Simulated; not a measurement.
# I2Sb2Se4Ag2, r2SCAN: a self-consistent calculation at fixed positions

Program: an electronic-structure code (development build), plane waves with its own PAW datasets. The cell is a known structure type with other elements put in, at an estimated volume. It was generated, and needn't be a real material.

## Input

Lengths are in Å, energies in eV and positions fractional. Keys for the starting density, mixing and convergence are left out.

```yaml
crystal:
  lattice:
    - [0.0, 4.165683, 0.0]
    - [6.873651, -2.082842, 0.0]
    - [0.231172, 0.0, -10.427389]
  atoms:
    - { symbol: I, position: [0.36336, 0.72672, 0.9229] }
    - { symbol: I, position: [0.63664, 0.27328, 0.0771] }
    - { symbol: Sb, position: [0.29385, 0.5877, 0.31524] }
    - { symbol: Sb, position: [0.70615, 0.4123, 0.68476] }
    - { symbol: Se, position: [0.07442, 0.14884, 0.74199] }
    - { symbol: Se, position: [0.92558, 0.85116, 0.25801] }
    - { symbol: Se, position: [0.3611, 0.7222, 0.55477] }
    - { symbol: Se, position: [0.6389, 0.2778, 0.44523] }
    - { symbol: Ag, position: [0.0, 0.0, 0.5] }
    - { symbol: Ag, position: [0.0, 0.0, 0.0] }
kpoints:
  mp_grid: { grid: [5, 3, 2], shift: [0.0, 0.5, 0.5] }
magnetization:
  spin_polarized: false
scf:
  occupations: { method: fermi_dirac }
  lower_state_search: "off"
hamiltonian:
  pseudopotentials: { kind: paw }
  xc: r2scan
basis:
  ecutwfc: 500
```

## Result

- Free energy: -65176.5867 eV per cell, -6517.6587 eV per atom (its zero depends on the PAW datasets)
- Energy extrapolated to zero smearing: -65176.4634 eV per cell
- Valence electrons: 166
- k-points at the start of the run: 15
- Spin: not polarised

Electrons near each atom are the smooth valence density's integral over a sphere (radii in Å: I 1.40, Sb 1.40, Se 1.40, Ag 1.40). The spheres may overlap, only waves up to 11 Å⁻¹ are summed, and the values aren't ionic charges.

| Atom | Electrons |
|---|---|
| I 1 | 15.04 |
| I 2 | 15.04 |
| Sb 3 | 12.82 |
| Sb 4 | 12.82 |
| Se 5 | 14.89 |
| Se 6 | 14.89 |
| Se 7 | 14.89 |
| Se 8 | 14.89 |
| Ag 9 | 17.89 |
| Ag 10 | 17.88 |

Long-wave Fourier components of the smooth valence density, as its integral over the cell times exp(-iG·r), in electrons:

| h k l | d, Å | Re | Im |
|---|---|---|---|
| 0 0 1 | 10.427 | -13.2 | 0.00 |
| 0 1 0 | 6.872 | 20.2 | 0.00 |
| 0 1 1 | 5.797 | 20.5 | 0.00 |
| 0 1 -1 | 5.680 | -3.42 | 0.00 |
| 0 0 2 | 5.214 | 26.0 | 0.00 |
| 0 1 2 | 4.199 | 7.16 | 0.00 |
| 0 1 -2 | 4.110 | 36.9 | 0.00 |
| 1 -1 0 | 3.987 | 14.0 | 0.00 |
| 1 0 0 | 3.987 | 14.0 | 0.00 |
| 1 0 1 | 3.732 | 9.87 | 0.00 |
| 1 -1 -1 | 3.732 | 9.87 | 0.00 |
| 1 0 -1 | 3.716 | -5.54 | 0.00 |
| 1 -1 1 | 3.716 | -5.53 | 0.00 |
| 0 0 3 | 3.476 | 12.5 | 0.00 |

This state isn't known to be the ground state.
